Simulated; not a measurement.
# O8Na8H8, r2SCAN: a self-consistent calculation at fixed positions

Program: an electronic-structure code (development build), plane waves with its own PAW datasets. The cell is strained, with displaced atoms. It was generated, and needn't be a real material.

## Input

Lengths are in Å, energies in eV and positions fractional. Keys for the starting density, mixing and convergence are left out.

```yaml
crystal:
  lattice:
    - [2.056951, -0.001526, -5.736471]
    - [-0.001479, 6.85321, 0.001299]
    - [6.879507, -0.001482, 0.005953]
  atoms:
    - { symbol: O, position: [0.766325, 0.125416, 0.584112] }
    - { symbol: O, position: [0.773191, 0.624006, 0.583754] }
    - { symbol: O, position: [0.758207, 0.129223, 0.086924] }
    - { symbol: O, position: [0.774785, 0.630291, 0.079064] }
    - { symbol: O, position: [0.230301, 0.366039, 0.914166] }
    - { symbol: O, position: [0.227937, 0.865323, 0.914901] }
    - { symbol: O, position: [0.227811, 0.38061, 0.417919] }
    - { symbol: O, position: [0.230488, 0.860763, 0.416229] }
    - { symbol: Na, position: [0.170952, 0.128736, 0.148311] }
    - { symbol: Na, position: [0.166126, 0.628528, 0.173334] }
    - { symbol: Na, position: [0.170266, 0.124509, 0.672636] }
    - { symbol: Na, position: [0.165724, 0.622209, 0.670428] }
    - { symbol: Na, position: [0.824325, 0.37695, 0.340279] }
    - { symbol: Na, position: [0.839712, 0.887761, 0.331034] }
    - { symbol: Na, position: [0.83102, 0.377946, 0.854861] }
    - { symbol: Na, position: [0.826437, 0.872196, 0.838418] }
    - { symbol: H, position: [0.614747, 0.126038, 0.519669] }
    - { symbol: H, position: [0.59899, 0.621007, 0.533496] }
    - { symbol: H, position: [0.608352, 0.120345, 0.0341] }
    - { symbol: H, position: [0.611126, 0.628291, 0.02613] }
    - { symbol: H, position: [0.388869, 0.381209, 0.968264] }
    - { symbol: H, position: [0.395437, 0.883632, 0.960694] }
    - { symbol: H, position: [0.39205, 0.368751, 0.473935] }
    - { symbol: H, position: [0.387977, 0.88544, 0.472387] }
kpoints:
  mp_grid: { grid: [3, 3, 3], shift: [0.0, 0.0, 0.0] }
magnetization:
  spin_polarized: false
scf:
  occupations: { method: fermi_dirac, width: 0.0526 }
  lower_state_search: "off"
hamiltonian:
  pseudopotentials: { kind: paw }
  xc: r2scan
basis:
  ecutwfc: 500
```

## Result

- Free energy: -16588.6275 eV per cell, -691.1928 eV per atom (its zero depends on the PAW datasets)
- Energy extrapolated to zero smearing: -16588.6275 eV per cell
- Valence electrons: 128
- k-points at the start of the run: 14
- Spin: not polarised

Electrons near each atom are the smooth valence density's integral over a sphere (radii in Å: O 0.95, Na 1.40, H 0.66). The spheres may overlap, only waves up to 11 Å⁻¹ are summed, and the values aren't ionic charges.

| Atom | Electrons |
|---|---|
| O 1 | 5.64 |
| O 2 | 5.59 |
| O 3 | 5.70 |
| O 4 | 5.64 |
| O 5 | 5.65 |
| O 6 | 5.63 |
| O 7 | 5.61 |
| O 8 | 5.63 |
| Na 9 | 8.37 |
| Na 10 | 8.34 |
| Na 11 | 8.32 |
| Na 12 | 8.37 |
| Na 13 | 8.35 |
| Na 14 | 8.34 |
| Na 15 | 8.40 |
| Na 16 | 8.36 |
| H 17 | 0.73 |
| H 18 | 0.65 |
| H 19 | 0.81 |
| H 20 | 0.71 |
| H 21 | 0.73 |
| H 22 | 0.70 |
| H 23 | 0.68 |
| H 24 | 0.71 |

Long-wave Fourier components of the smooth valence density, as the integral over the cell of the density times exp(-iG·r), in electrons:

| h k l | d, Å | Re | Im |
|---|---|---|---|
| 0 1 0 | 6.853 | -0.42 | 0.18 |
| 0 0 1 | 6.478 | 1.72 | 0.25 |
| 1 0 0 | 5.738 | 31.9 | 0.14 |
| 1 0 1 | 5.264 | 1.57 | 0.16 |
| 0 1 -1 | 4.708 | 0.75 | -0.82 |
| 0 1 1 | 4.707 | 0.69 | -0.76 |
| 1 -1 0 | 4.401 | -1.19 | -0.64 |
| 1 1 0 | 4.399 | 0.10 | 1.49 |
| 1 -1 1 | 4.176 | 1.38 | 0.49 |
| 1 1 1 | 4.174 | -0.41 | -3.66 |
| 1 0 -1 | 3.719 | -0.43 | 0.33 |
| 0 2 0 | 3.427 | -1.12 | -0.23 |
| 1 0 2 | 3.343 | -20.5 | 2.76 |
| 1 -1 -1 | 3.268 | 0.98 | -2.22 |

This state isn't known to be the ground state.
